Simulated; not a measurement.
# Mn3Pd, RPBE: a self-consistent calculation at fixed positions

Program: an electronic-structure code (development build), plane waves with its own PAW datasets. The cell is a known structure type with other elements put in, then strained and with its atoms displaced. It was generated, and needn't be a real material.

## Input

Lengths are in Å, energies in eV and positions fractional. Keys for the starting density, mixing and convergence are left out.

```yaml
crystal:
  lattice:
    - [3.909179, 0.010719, -0.012945]
    - [0.010719, 3.927006, -0.011994]
    - [-0.012945, -0.011994, 3.953131]
  atoms:
    - { symbol: Mn, position: [0.998695, 0.541801, 0.473539] }
    - { symbol: Mn, position: [0.473365, 0.031962, 0.492243] }
    - { symbol: Mn, position: [0.555771, 0.465789, 0.017287] }
    - { symbol: Pd, position: [0.988097, 0.009689, 0.954868] }
kpoints:
  mp_grid: { grid: [5, 5, 5], shift: [0.0, 0.0, 0.0] }
magnetization:
  spin_polarized: false
scf:
  occupations: { method: tetrahedron }
  lower_state_search: "off"
hamiltonian:
  pseudopotentials: { kind: paw }
  xc: rpbe
basis:
  ecutwfc: 420
```

## Result

- Free energy: -18688.3662 eV per cell, -4672.0916 eV per atom (its zero depends on the PAW datasets)
- Valence electrons: 63
- k-points at the start of the run: 63
- Spin: not polarised

Electrons near each atom are the smooth valence density's integral over a sphere (radii in Å: Mn 1.40, Pd 1.40). The spheres may overlap, only waves up to 11 Å⁻¹ are summed, and the values aren't ionic charges.

| Atom | Electrons |
|---|---|
| Mn 1 | 14.33 |
| Mn 2 | 14.32 |
| Mn 3 | 14.39 |
| Pd 4 | 17.33 |

Long-wave Fourier components of the smooth valence density, as its integral over the cell times exp(-iG·r), in electrons:

| h k l | d, Å | Re | Im |
|---|---|---|---|
| 0 0 1 | 3.953 | 1.44 | 0.00 |
| 0 1 0 | 3.927 | 2.29 | -2.69 |
| 1 0 0 | 3.909 | 2.71 | 3.25 |
| 0 1 -1 | 2.794 | 0.34 | -8.56 |
| 1 0 -1 | 2.789 | 1.16 | 2.84 |
| 1 1 0 | 2.778 | 1.26 | 1.64 |
| 0 1 1 | 2.777 | 0.90 | 1.92 |
| 1 0 1 | 2.771 | 1.28 | 8.60 |
| 1 -1 0 | 2.763 | 0.39 | -10.0 |
| 1 1 -1 | 2.283 | 33.0 | -6.70 |
| 1 -1 -1 | 2.265 | 32.4 | -1.48 |
| 1 -1 1 | 2.264 | 29.7 | 5.26 |
| 1 1 1 | 2.263 | 33.1 | -0.08 |
| 0 0 2 | 1.976 | 27.5 | 5.41 |

This state isn't known to be the ground state.
